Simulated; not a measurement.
# Bi7LaIO4ErBaFe2, PBE: a self-consistent calculation at fixed positions

Program: an electronic-structure code (development build), plane waves with its own PAW datasets. The cell is a stack of two films. It was generated, and needn't be a real material.

## Input

Lengths are in Å, energies in eV and positions fractional. Keys for the starting density, mixing and convergence are left out.

```yaml
crystal:
  lattice:
    - [9.606776, 0.042994, -0.049052]
    - [-0.019932, -4.332306, 0.012592]
    - [-0.046974, -0.02601, 8.902574]
  atoms:
    - { symbol: Bi, position: [0.23729, 0.70771, 0.285407] }
    - { symbol: Bi, position: [0.756735, 0.721143, 0.288569] }
    - { symbol: La, position: [0.491966, 0.221723, 0.096406] }
    - { symbol: I, position: [0.993585, 0.217819, 0.095763] }
    - { symbol: O, position: [0.348214, 0.217673, 0.288494] }
    - { symbol: O, position: [0.34558, 0.730598, 0.092356] }
    - { symbol: O, position: [0.639006, 0.232273, 0.290277] }
    - { symbol: O, position: [0.642933, 0.72935, 0.098109] }
    - { symbol: Er, position: [0.776573, 0.425618, 0.837705] }
    - { symbol: Ba, position: [0.277489, 0.426442, 0.83596] }
    - { symbol: Fe, position: [0.544574, 0.921319, 0.548119] }
    - { symbol: Fe, position: [0.013215, 0.925917, 0.541455] }
    - { symbol: Bi, position: [0.278673, 0.936524, 0.539573] }
    - { symbol: Bi, position: [0.587417, 0.421159, 0.540319] }
    - { symbol: Bi, position: [0.957844, 0.419498, 0.53984] }
    - { symbol: Bi, position: [0.588808, 0.922083, 0.840609] }
    - { symbol: Bi, position: [0.968448, 0.934037, 0.840606] }
kpoints:
  mp_grid: { grid: [2, 4, 2], shift: [0.0, 0.5, 0.5] }
magnetization:
  spin_polarized: false
scf:
  occupations: { method: fermi_dirac }
  lower_state_search: "off"
hamiltonian:
  pseudopotentials: { kind: paw }
  xc: pbe
basis:
  ecutwfc: 420
```

## Result

- Free energy: -129796.3908 eV per cell, -7635.0818 eV per atom (its zero depends on the PAW datasets)
- Energy extrapolated to zero smearing: -129795.9627 eV per cell
- Valence electrons: 221
- k-points at the start of the run: 8
- Spin: not polarised

Electrons near each atom are the smooth valence density's integral over a sphere (radii in Å: Bi 1.40, La 1.40, I 1.40, O 0.95, Er 1.40, Ba 1.40, Fe 1.40). The spheres may overlap, only waves up to 11 Å⁻¹ are summed, and the values aren't ionic charges.

| Atom | Electrons |
|---|---|
| Bi 1 | 13.03 |
| Bi 2 | 12.85 |
| La 3 | 8.50 |
| I 4 | 15.21 |
| O 5 | 5.63 |
| O 6 | 5.68 |
| O 7 | 5.63 |
| O 8 | 5.69 |
| Er 9 | 20.30 |
| Ba 10 | 7.43 |
| Fe 11 | 16.44 |
| Fe 12 | 16.35 |
| Bi 13 | 13.17 |
| Bi 14 | 13.31 |
| Bi 15 | 13.31 |
| Bi 16 | 13.19 |
| Bi 17 | 13.16 |

Long-wave Fourier components of the smooth valence density, as its integral over the cell times exp(-iG·r), in electrons:

| h k l | d, Å | Re | Im |
|---|---|---|---|
| 1 0 0 | 9.606 | -2.81 | 21.9 |
| 0 0 1 | 8.902 | -18.0 | 8.04 |
| 1 0 -1 | 6.563 | 21.7 | 2.87 |
| 1 0 1 | 6.496 | -15.6 | 18.6 |
| 2 0 0 | 4.803 | 14.9 | -7.31 |
| 0 0 2 | 4.451 | 14.1 | -3.14 |
| 0 1 0 | 4.332 | 13.2 | 7.15 |
| 2 0 -1 | 4.245 | -13.1 | -3.32 |
| 2 0 1 | 4.209 | -11.7 | 26.9 |
| 1 0 -2 | 4.055 | 20.5 | -9.42 |
| 1 0 2 | 4.023 | -13.5 | -6.55 |
| 1 -1 0 | 3.962 | -9.78 | -9.96 |
| 1 1 0 | 3.936 | 7.00 | -24.3 |
| 0 1 1 | 3.904 | -8.60 | -10.2 |

This state isn't known to be the ground state.
